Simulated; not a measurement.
# Ga3Nb, a composed functional: a self-consistent calculation at fixed positions

Program: an electronic-structure code (development build), plane waves with its own PAW datasets. The cell is strained, with displaced atoms. It was generated, and needn't be a real material.

## Input

Lengths are in Å, energies in eV and positions fractional. Keys for the starting density, mixing and convergence are left out.

```yaml
crystal:
  lattice:
    - [-0.050236, 3.861333, -0.008385]
    - [3.855625, -0.050236, -0.038679]
    - [1.947292, 1.915216, -4.479187]
  atoms:
    - { symbol: Ga, position: [0.519211, 0.454328, 0.020514] }
    - { symbol: Nb, position: [0.001142, 0.008113, 0.993246] }
    - { symbol: Ga, position: [0.768233, 0.238392, 0.525139] }
    - { symbol: Ga, position: [0.262793, 0.714371, 0.505913] }
kpoints:
  mp_grid: { grid: [3, 3, 3], shift: [0, 0, 0] }
magnetization:
  spin_polarized: false
scf:
  occupations: { method: fermi_dirac }
hamiltonian:
  pseudopotentials: { kind: paw }
  xc:
    exchange: pbe
    correlation: pbe
    exx: [{ coeff: 0.204, omega: 0.827 }, { coeff: 0.033 }]
basis:
  ecutwfc: 420
```

## Result

The hybrid ran on the mesh above. Its free energy and density were then corrected to a 5×5×4 mesh, by adding the change that a PBE run showed between the two meshes.

- Free energy: -15904.8106 eV per cell, -3976.2027 eV per atom (its zero depends on the PAW datasets)
- Valence electrons: 52
- k-points at the start of the run: 14
- Spin: not polarised

Electrons near each atom are the smooth valence density's integral over a sphere (radii in Å: Ga 1.40, Nb 1.40). The spheres may overlap, only waves up to 11 Å⁻¹ are summed, and the values aren't ionic charges.

| Atom | Electrons |
|---|---|
| Ga 1 | 12.18 |
| Nb 2 | 11.38 |
| Ga 3 | 12.11 |
| Ga 4 | 12.12 |

Long-wave Fourier components of the smooth valence density, as its integral over the cell times exp(-iG·r), in electrons:

| h k l | d, Å | Re | Im |
|---|---|---|---|
| 0 0 1 | 4.455 | -1.30 | 1.13 |
| 0 1 1 | 3.563 | 0.99 | -1.51 |
| 1 0 1 | 3.548 | -3.03 | 3.05 |
| 1 0 0 | 3.536 | -1.43 | 1.12 |
| 0 1 0 | 3.512 | -2.95 | -3.44 |
| 1 -1 0 | 2.764 | -2.70 | 1.08 |
| 1 1 1 | 2.692 | -2.41 | 1.01 |
| 0 1 2 | 2.376 | -6.09 | 0.07 |
| 1 -1 -1 | 2.360 | 27.8 | -4.45 |
| 1 0 2 | 2.359 | -0.42 | 2.67 |
| 1 0 -1 | 2.349 | -2.37 | -0.30 |
| 1 -1 1 | 2.337 | 26.1 | -8.80 |
| 0 1 -1 | 2.330 | -2.20 | -3.55 |
| 1 1 2 | 2.322 | 27.4 | -2.75 |

This state isn't known to be the ground state.
